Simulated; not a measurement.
# I2Br2O2, a composed functional: a self-consistent calculation at fixed positions

Program: an electronic-structure code (development build), plane waves with its own PAW datasets. The cell is a known structure type with other elements put in, at an estimated volume. It was generated, and needn't be a real material.

## Input

Lengths are in Å, energies in eV and positions fractional. Keys for the starting density, mixing and convergence are left out.

```yaml
crystal:
  lattice:
    - [4.052754, 0.0, 0.0]
    - [0.0, 4.052754, 0.0]
    - [0.0, 0.0, 9.299812]
  atoms:
    - { symbol: I, position: [0.25, 0.25, 0.649] }
    - { symbol: I, position: [0.75, 0.75, 0.351] }
    - { symbol: Br, position: [0.25, 0.25, 0.206] }
    - { symbol: Br, position: [0.75, 0.75, 0.794] }
    - { symbol: O, position: [0.75, 0.25, 0.0] }
    - { symbol: O, position: [0.25, 0.75, 0.0] }
kpoints:
  mp_grid: { grid: [5, 5, 2], shift: [0.5, 0.5, 0.5] }
magnetization:
  spin_polarized: false
scf:
  occupations: { method: fermi_dirac }
  lower_state_search: "off"
hamiltonian:
  pseudopotentials: { kind: paw }
  xc: { exchange: r2scan, correlation: pbe }
basis:
  ecutwfc: 500
```

## Result

- Free energy: -21762.5333 eV per cell, -3627.0889 eV per atom (its zero depends on the PAW datasets)
- Energy extrapolated to zero smearing: -21762.3554 eV per cell
- Valence electrons: 60
- k-points at the start of the run: 6
- Spin: not polarised

Electrons near each atom are the smooth valence density's integral over a sphere (radii in Å: I 1.40, Br 1.40, O 0.95). The spheres may overlap, only waves up to 11 Å⁻¹ are summed, and the values aren't ionic charges.

| Atom | Electrons |
|---|---|
| I 1 | 14.89 |
| I 2 | 14.89 |
| Br 3 | 5.70 |
| Br 4 | 5.70 |
| O 5 | 5.16 |
| O 6 | 5.16 |

Long-wave Fourier components of the smooth valence density, as its integral over the cell times exp(-iG·r), in electrons:

| h k l | d, Å | Re | Im |
|---|---|---|---|
| 0 0 1 | 9.300 | -3.65 | 0.00 |
| 0 0 2 | 4.650 | -5.20 | 0.00 |
| 0 1 1 | 3.715 | 11.7 | 0.00 |
| 0 1 -1 | 3.715 | -11.7 | 0.00 |
| 1 0 1 | 3.715 | 11.7 | 0.00 |
| 1 0 -1 | 3.715 | -11.7 | 0.00 |
| 0 0 3 | 3.100 | 24.1 | 0.00 |
| 0 1 2 | 3.055 | -22.3 | 0.00 |
| 0 1 -2 | 3.055 | 22.3 | 0.00 |
| 1 0 2 | 3.055 | -22.3 | 0.00 |
| 1 0 -2 | 3.055 | 22.3 | 0.00 |
| 1 1 0 | 2.866 | -16.0 | 0.00 |
| 1 -1 0 | 2.866 | 16.0 | 0.00 |
| 1 1 1 | 2.739 | 17.8 | 0.00 |

This state isn't known to be the ground state.
